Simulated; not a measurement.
# Sr2F2Zn2As2, r2SCAN: a self-consistent calculation at fixed positions

Program: an electronic-structure code (development build), plane waves with its own PAW datasets. The cell is a known structure type with other elements put in, then strained and with its atoms displaced. It was generated, and needn't be a real material.

## Input

Lengths are in Å, energies in eV and positions fractional. Keys for the starting density, mixing and convergence are left out.

```yaml
crystal:
  lattice:
    - [4.23602, 0.086567, -0.0021]
    - [0.086567, 4.209816, -0.062467]
    - [-0.004695, -0.139628, 9.165348]
  atoms:
    - { symbol: Sr, position: [0.298868, 0.226939, 0.368771] }
    - { symbol: Sr, position: [0.759911, 0.816177, 0.657912] }
    - { symbol: F, position: [0.216998, 0.716678, 0.516703] }
    - { symbol: F, position: [0.750078, 0.242259, 0.493663] }
    - { symbol: Zn, position: [0.24715, 0.77361, 0.989367] }
    - { symbol: Zn, position: [0.741441, 0.255904, 0.995926] }
    - { symbol: As, position: [0.787166, 0.75147, 0.138489] }
    - { symbol: As, position: [0.274434, 0.249187, 0.83636] }
kpoints:
  mp_grid: { grid: [4, 4, 2], shift: [0.0, 0.0, 0.5] }
magnetization:
  spin_polarized: false
scf:
  occupations: { method: fermi_dirac, width: 0.0134 }
  lower_state_search: "off"
hamiltonian:
  pseudopotentials: { kind: paw }
  xc: r2scan
basis:
  ecutwfc: 500
```

## Result

- Free energy: -25120.4318 eV per cell, -3140.0540 eV per atom (its zero depends on the PAW datasets)
- Energy extrapolated to zero smearing: -25120.4318 eV per cell
- Valence electrons: 88
- k-points at the start of the run: 16
- Spin: not polarised

Electrons near each atom are the smooth valence density's integral over a sphere (radii in Å: Sr 1.40, F 0.96, Zn 1.40, As 1.40). The spheres may overlap, only waves up to 11 Å⁻¹ are summed, and the values aren't ionic charges.

| Atom | Electrons |
|---|---|
| Sr 1 | 8.03 |
| Sr 2 | 8.04 |
| F 3 | 6.75 |
| F 4 | 6.77 |
| Zn 5 | 11.35 |
| Zn 6 | 11.35 |
| As 7 | 14.26 |
| As 8 | 14.29 |

Long-wave Fourier components of the smooth valence density, as its integral over the cell times exp(-iG·r), in electrons:

| h k l | d, Å | Re | Im |
|---|---|---|---|
| 0 0 1 | 9.162 | 14.9 | 3.76 |
| 0 0 2 | 4.581 | 21.4 | 0.27 |
| 1 0 0 | 4.233 | 0.40 | 0.22 |
| 0 1 0 | 4.206 | 3.77 | -0.70 |
| 0 1 -1 | 3.867 | -8.73 | 1.26 |
| 1 0 -1 | 3.843 | -10.7 | 3.71 |
| 1 0 1 | 3.843 | 11.1 | -0.07 |
| 0 1 1 | 3.780 | 9.19 | 3.80 |
| 0 1 -2 | 3.146 | -30.2 | 2.04 |
| 1 0 -2 | 3.109 | -25.9 | 7.50 |
| 1 0 2 | 3.109 | 28.3 | -3.95 |
| 0 0 3 | 3.054 | -4.67 | -3.36 |
| 0 1 2 | 3.053 | 27.8 | 0.62 |
| 1 1 0 | 3.047 | -1.29 | 8.53 |

This state isn't known to be the ground state.
